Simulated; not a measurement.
# F5PTiRb2K, PBE: a self-consistent calculation at fixed positions

Program: an electronic-structure code (development build), plane waves with its own PAW datasets. The cell is a crystal's, with a point defect. It was generated, and needn't be a real material.

## Input

Lengths are in Å, energies in eV and positions fractional. Keys for the starting density, mixing and convergence are left out.

```yaml
crystal:
  lattice:
    - [0.024519, 4.396188, 4.572778]
    - [4.786846, -0.205328, 4.802625]
    - [4.594675, 4.433863, -0.013156]
  atoms:
    - { symbol: F, position: [0.782642, 0.220757, 0.225122] }
    - { symbol: F, position: [0.232899, 0.778347, 0.212082] }
    - { symbol: P, position: [0.230783, 0.783983, 0.768596] }
    - { symbol: F, position: [0.793124, 0.225245, 0.772993] }
    - { symbol: F, position: [0.219492, 0.199368, 0.779607] }
    - { symbol: F, position: [0.781199, 0.783198, 0.242537] }
    - { symbol: Ti, position: [0.008218, 0.982394, 0.008259], spin: 1.0 }
    - { symbol: Rb, position: [0.256792, 0.260863, 0.240705] }
    - { symbol: Rb, position: [0.750215, 0.739816, 0.748779] }
    - { symbol: K, position: [0.479068, 0.489757, 0.526527] }
kpoints:
  mp_grid: { grid: [4, 3, 4], shift: [0.5, 0.0, 0.0] }
magnetization:
  spin_polarized: true
scf:
  occupations: { method: methfessel_paxton, width: 0.0377 }
hamiltonian:
  pseudopotentials: { kind: paw }
  xc: pbe
basis:
  ecutwfc: 420
```

## Result

- Free energy: -15378.4682 eV per cell, -1537.8468 eV per atom (its zero depends on the PAW datasets)
- Energy extrapolated to zero smearing: -15378.4681 eV per cell
- Valence electrons: 79
- k-points at the start of the run: 24
- Spin: collinear
- Total spin moment of the cell: about 1.0 μB

Electrons near each atom are the smooth valence density's integral over a sphere (radii in Å: F 0.96, P 1.39, Ti 1.40, Rb 1.40, K 1.40). The spheres may overlap, only waves up to 11 Å⁻¹ are summed, and the values aren't ionic charges. The spin moments are the program's own, from other spheres that don't overlap.

| Atom | Electrons | Spin moment, μB |
|---|---|---|
| F 1 | 6.68 | 0.00 |
| F 2 | 6.70 | 0.04 |
| P 3 | 4.77 | 0.26 |
| F 4 | 6.68 | 0.03 |
| F 5 | 6.69 | 0.02 |
| F 6 | 6.69 | 0.01 |
| Ti 7 | 11.62 | 0.04 |
| Rb 8 | 7.45 | 0.01 |
| Rb 9 | 7.46 | 0.01 |
| K 10 | 7.99 | 0.00 |

Long-wave Fourier components of the smooth valence density, as its integral over the cell times exp(-iG·r), in electrons:

| h k l | d, Å | Re | Im |
|---|---|---|---|
| 0 1 0 | 5.585 | 9.33 | -1.99 |
| 0 0 1 | 5.289 | 8.46 | -2.02 |
| 1 1 1 | 5.260 | 12.2 | -3.17 |
| 1 0 0 | 5.231 | 9.11 | 1.15 |
| 1 1 0 | 4.686 | 14.7 | -0.10 |
| 0 1 1 | 4.673 | 19.7 | -1.24 |
| 1 0 1 | 4.511 | 14.3 | -2.11 |
| 1 2 1 | 3.385 | 17.1 | -0.34 |
| 0 1 -1 | 3.337 | 9.02 | 1.44 |
| 1 -1 0 | 3.303 | 15.6 | 0.41 |
| 1 0 -1 | 3.237 | 14.9 | 0.28 |
| 1 1 2 | 3.191 | 14.9 | -2.50 |
| 2 1 1 | 3.169 | 9.31 | 1.35 |
| 1 2 0 | 2.903 | -0.80 | -4.77 |

This state isn't known to be the ground state.
